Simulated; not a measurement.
# NaBe2H6, a composed functional: a self-consistent calculation at fixed positions

Program: an electronic-structure code (development build), plane waves with its own PAW datasets. The cell is a crystal's, with a point defect. It was generated, and needn't be a real material.

## Input

Lengths are in Å, energies in eV and positions fractional. Keys for the starting density, mixing and convergence are left out.

```yaml
crystal:
  lattice:
    - [3.243028, 0.035119, -3.179657]
    - [0.02422, 3.296039, -0.010899]
    - [3.336146, 0.013321, 3.272775]
  atoms:
    - { symbol: Na, position: [0.999589, 0.509999, 0.497237] }
    - { symbol: Be, position: [0.995967, 0.991053, 0.993737] }
    - { symbol: Be, position: [0.500971, 0.999568, 0.502807] }
    - { symbol: H, position: [0.245616, 0.988189, 0.741368] }
    - { symbol: H, position: [0.7527, 0.008145, 0.257136] }
    - { symbol: H, position: [0.244344, 0.98891, 0.24113] }
    - { symbol: H, position: [0.742497, 5.0e-05, 0.765803] }
    - { symbol: H, position: [3.3e-05, 0.498733, 0.000102] }
    - { symbol: H, position: [0.506474, 0.494726, 0.511997] }
kpoints:
  mp_grid: { grid: [4, 6, 4], shift: [0.5, 0.0, 0.5] }
magnetization:
  spin_polarized: false
scf:
  occupations: { method: fermi_dirac }
  lower_state_search: "off"
hamiltonian:
  pseudopotentials: { kind: paw }
  xc: { exchange: { slater: 0.52, pbe: 0.48 }, correlation: lyp }
basis:
  ecutwfc: 420
```

## Result

- Free energy: -1739.3712 eV per cell, -193.2635 eV per atom (its zero depends on the PAW datasets)
- Energy extrapolated to zero smearing: -1739.3573 eV per cell
- Valence electrons: 19
- k-points at the start of the run: 48
- Spin: not polarised

Electrons near each atom are the smooth valence density's integral over a sphere (radii in Å: Na 1.40, Be 1.31, H 0.66). The spheres may overlap, only waves up to 11 Å⁻¹ are summed, and the values aren't ionic charges.

| Atom | Electrons |
|---|---|
| Na 1 | 8.49 |
| Be 2 | 2.15 |
| Be 3 | 2.11 |
| H 4 | 0.66 |
| H 5 | 0.65 |
| H 6 | 0.64 |
| H 7 | 0.65 |
| H 8 | 0.65 |
| H 9 | 0.65 |

Long-wave Fourier components of the smooth valence density, as its integral over the cell times exp(-iG·r), in electrons:

| h k l | d, Å | Re | Im |
|---|---|---|---|
| 0 0 1 | 4.673 | -7.61 | 0.00 |
| 1 0 0 | 4.540 | 7.64 | 0.09 |
| 0 1 0 | 3.296 | -4.12 | 0.52 |
| 1 0 1 | 3.288 | -4.10 | -0.21 |
| 1 0 -1 | 3.225 | -4.14 | 0.21 |
| 0 1 1 | 2.700 | 6.31 | -0.27 |
| 1 1 0 | 2.687 | -6.13 | 0.42 |
| 0 1 -1 | 2.686 | 6.34 | -0.44 |
| 1 -1 0 | 2.648 | -6.32 | -0.47 |
| 1 1 1 | 2.345 | 5.17 | -0.22 |
| 0 0 2 | 2.336 | 5.19 | 0.17 |
| 1 1 -1 | 2.313 | 5.08 | -0.39 |
| 1 -1 1 | 2.311 | 5.11 | 0.58 |
| 1 -1 -1 | 2.297 | 5.06 | 0.31 |

This state isn't known to be the ground state.
